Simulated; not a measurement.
# KMnF3, a composed functional: a self-consistent calculation at fixed positions

Program: an electronic-structure code (development build), plane waves with its own PAW datasets. The cell is a known structure type with other elements put in, at an estimated volume. It was generated, and needn't be a real material.

## Input

Lengths are in Å, energies in eV and positions fractional. Keys for the starting density, mixing and convergence are left out.

```yaml
crystal:
  lattice:
    - [3.894186, 0.0, 0.0]
    - [0.0, 3.894186, 0.0]
    - [0.0, 0.0, 3.894186]
  atoms:
    - { symbol: K, position: [0.5, 0.5, 0.5] }
    - { symbol: Mn, position: [0.0, 0.0, 0.0], spin: 4.5 }
    - { symbol: F, position: [0.5, 0.0, 0.0] }
    - { symbol: F, position: [0.0, 0.5, 0.0] }
    - { symbol: F, position: [0.0, 0.0, 0.5] }
kpoints:
  mp_grid: { grid: [3, 3, 3], shift: [0, 0, 0] }
magnetization:
  spin_polarized: true
scf:
  occupations: { method: fermi_dirac }
hamiltonian:
  pseudopotentials: { kind: paw }
  xc: { preset: r2scan0, exx: 0.175 }
basis:
  ecutwfc: 500
```

## Result

The hybrid ran on the mesh above. Its free energy and density were then corrected to a 5×5×5 mesh, by adding the change that an r2SCAN run showed between the two meshes.

- Free energy: -7879.7066 eV per cell, -1575.9413 eV per atom (its zero depends on the PAW datasets)
- Valence electrons: 45
- k-points at the start of the run: 4
- Spin: collinear
- Total spin moment of the cell: about 5.0 μB

Electrons near each atom are the smooth valence density's integral over a sphere (radii in Å: K 1.40, Mn 1.40, F 0.96). The spheres may overlap, only waves up to 11 Å⁻¹ are summed, and the values aren't ionic charges. The spin moments are the program's own, from other spheres that don't overlap.

| Atom | Electrons | Spin moment, μB |
|---|---|---|
| K 1 | 7.88 | 0.00 |
| Mn 2 | 15.19 | 4.09 |
| F 3 | 6.86 | 0.09 |
| F 4 | 6.86 | 0.09 |
| F 5 | 6.86 | 0.09 |

Long-wave Fourier components of the smooth valence density, as its integral over the cell times exp(-iG·r), in electrons:

| h k l | d, Å | Re | Im |
|---|---|---|---|
| 0 0 1 | 3.894 | 11.7 | 0.00 |
| 0 1 0 | 3.894 | 11.7 | 0.00 |
| 1 0 0 | 3.894 | 11.7 | 0.00 |
| 0 1 1 | 2.754 | 9.23 | 0.00 |
| 0 1 -1 | 2.754 | 9.23 | 0.00 |
| 1 0 1 | 2.754 | 9.23 | 0.00 |
| 1 0 -1 | 2.754 | 9.23 | 0.00 |
| 1 1 0 | 2.754 | 9.23 | 0.00 |
| 1 -1 0 | 2.754 | 9.23 | 0.00 |
| 1 1 1 | 2.248 | -8.67 | 0.00 |
| 1 1 -1 | 2.248 | -8.67 | 0.00 |
| 1 -1 1 | 2.248 | -8.67 | 0.00 |
| 1 -1 -1 | 2.248 | -8.67 | 0.00 |
| 0 0 2 | 1.947 | 22.0 | 0.00 |

This state isn't known to be the ground state.
